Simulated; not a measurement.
# LuBi2O4Br, ωPBEh: a self-consistent calculation at fixed positions

Program: an electronic-structure code (development build), plane waves with its own PAW datasets. The cell is strained, with displaced atoms. It was generated, and needn't be a real material.

## Input

Lengths are in Å, energies in eV and positions fractional. Keys for the starting density, mixing and convergence are left out.

```yaml
crystal:
  lattice:
    - [3.657691, 0.044146, 0.09422]
    - [0.044146, 3.845664, -0.195952]
    - [0.223725, -0.465288, 8.749659]
  atoms:
    - { symbol: Lu, position: [0.999239, 0.001632, 0.996636] }
    - { symbol: Bi, position: [0.504539, 0.50584, 0.732906] }
    - { symbol: Bi, position: [0.4939, 0.502561, 0.269942] }
    - { symbol: O, position: [0.501676, 0.998646, 0.854577] }
    - { symbol: O, position: [0.010052, 0.505885, 0.856799] }
    - { symbol: O, position: [0.501787, 0.9955, 0.148267] }
    - { symbol: O, position: [0.995233, 0.511181, 0.14943] }
    - { symbol: Br, position: [0.002667, 0.001572, 0.501817] }
kpoints:
  mp_grid: { grid: [3, 3, 1], shift: [0, 0, 0] }
magnetization:
  spin_polarized: false
scf:
  occupations: { method: fermi_dirac }
hamiltonian:
  pseudopotentials: { kind: paw }
  xc: wpbeh
basis:
  ecutwfc: 420
```

## Result

The hybrid ran on the mesh above. Its free energy and density were then corrected to a 5×5×2 mesh, by adding the change that a PBE run showed between the two meshes.

- Free energy: -44557.9260 eV per cell, -5569.7407 eV per atom (its zero depends on the PAW datasets)
- Valence electrons: 86
- k-points at the start of the run: 5
- Spin: not polarised

Electrons near each atom are the smooth valence density's integral over a sphere (radii in Å: Lu 1.40, Bi 1.40, O 0.95, Br 1.40). The spheres may overlap, only waves up to 11 Å⁻¹ are summed, and the values aren't ionic charges.

| Atom | Electrons |
|---|---|
| Lu 1 | 23.20 |
| Bi 2 | 12.93 |
| Bi 3 | 12.92 |
| O 4 | 5.85 |
| O 5 | 5.86 |
| O 6 | 5.82 |
| O 7 | 5.84 |
| Br 8 | 6.16 |

Long-wave Fourier components of the smooth valence density, as its integral over the cell times exp(-iG·r), in electrons:

| h k l | d, Å | Re | Im |
|---|---|---|---|
| 0 0 1 | 8.706 | 28.2 | 0.37 |
| 0 0 2 | 4.353 | -1.20 | 1.26 |
| 0 1 0 | 3.829 | 4.26 | 1.00 |
| 1 0 0 | 3.653 | 4.24 | -0.12 |
| 0 1 -1 | 3.648 | 17.4 | -0.27 |
| 1 0 1 | 3.434 | 16.9 | 0.46 |
| 0 1 1 | 3.377 | 17.1 | 0.70 |
| 1 0 -1 | 3.306 | 17.2 | -0.22 |
| 0 1 -2 | 3.037 | 35.5 | -1.11 |
| 0 0 3 | 2.902 | 2.90 | 1.73 |
| 1 0 2 | 2.874 | 34.6 | 0.51 |
| 0 1 2 | 2.736 | 32.6 | -0.39 |
| 1 0 -2 | 2.728 | 31.9 | -0.32 |
| 1 1 0 | 2.680 | 15.2 | 0.09 |

This state isn't known to be the ground state.
